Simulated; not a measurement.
# Ga2Ge2Li2, PBE0: a self-consistent calculation at fixed positions

Program: an electronic-structure code (development build), plane waves with its own PAW datasets. The cell is strained, with displaced atoms. It was generated, and needn't be a real material.

## Input

Lengths are in Å, energies in eV and positions fractional. Keys for the starting density, mixing and convergence are left out.

```yaml
crystal:
  lattice:
    - [4.391006, -0.048651, 0.026148]
    - [-2.237636, 3.744882, -0.082342]
    - [0.042482, -0.129947, 6.863232]
  atoms:
    - { symbol: Ga, position: [0.266942, 0.661189, 0.075077] }
    - { symbol: Ga, position: [0.684955, 0.336257, 0.562917] }
    - { symbol: Ge, position: [0.349609, 0.711535, 0.44317] }
    - { symbol: Ge, position: [0.671348, 0.387673, 0.963104] }
    - { symbol: Li, position: [0.023082, 0.005143, 0.23528] }
    - { symbol: Li, position: [0.996531, 0.015084, 0.730771] }
kpoints:
  mp_grid: { grid: [3, 3, 2], shift: [0, 0, 0] }
magnetization:
  spin_polarized: false
scf:
  occupations: { method: fermi_dirac }
hamiltonian:
  pseudopotentials: { kind: paw }
  xc: pbe0
basis:
  ecutwfc: 420
```

## Result

The hybrid ran on the mesh above. Its free energy and density were then corrected to a 5×5×3 mesh, by adding the change that a PBE run showed between the two meshes.

- Free energy: -16569.2633 eV per cell, -2761.5439 eV per atom (its zero depends on the PAW datasets)
- Valence electrons: 60
- k-points at the start of the run: 10
- Spin: not polarised

Electrons near each atom are the smooth valence density's integral over a sphere (radii in Å: Ga 1.40, Ge 1.40, Li 1.40). The spheres may overlap, only waves up to 11 Å⁻¹ are summed, and the values aren't ionic charges.

| Atom | Electrons |
|---|---|
| Ga 1 | 12.07 |
| Ga 2 | 11.98 |
| Ge 3 | 12.98 |
| Ge 4 | 12.91 |
| Li 5 | 2.63 |
| Li 6 | 2.55 |

Long-wave Fourier components of the smooth valence density, as the integral over the cell of the density times exp(-iG·r), in electrons:

| h k l | d, Å | Re | Im |
|---|---|---|---|
| 0 0 1 | 6.859 | 0.01 | -2.37 |
| 1 -1 0 | 3.817 | -19.2 | -4.41 |
| 1 0 0 | 3.744 | -12.6 | -0.27 |
| 0 1 0 | 3.718 | -17.3 | 3.20 |
| 0 0 2 | 3.430 | 25.9 | -4.14 |
| 1 -1 1 | 3.378 | 12.8 | -1.63 |
| 0 1 -1 | 3.321 | -17.2 | -0.43 |
| 1 0 -1 | 3.299 | 16.4 | -0.03 |
| 1 -1 -1 | 3.295 | -7.76 | -7.77 |
| 1 0 1 | 3.274 | -9.55 | -0.06 |
| 0 1 1 | 3.219 | 6.61 | -1.52 |
| 1 -1 2 | 2.589 | -17.6 | -0.90 |
| 0 1 -2 | 2.569 | -13.9 | -0.86 |
| 1 0 -2 | 2.541 | -13.4 | 5.14 |

This state isn't known to be the ground state.
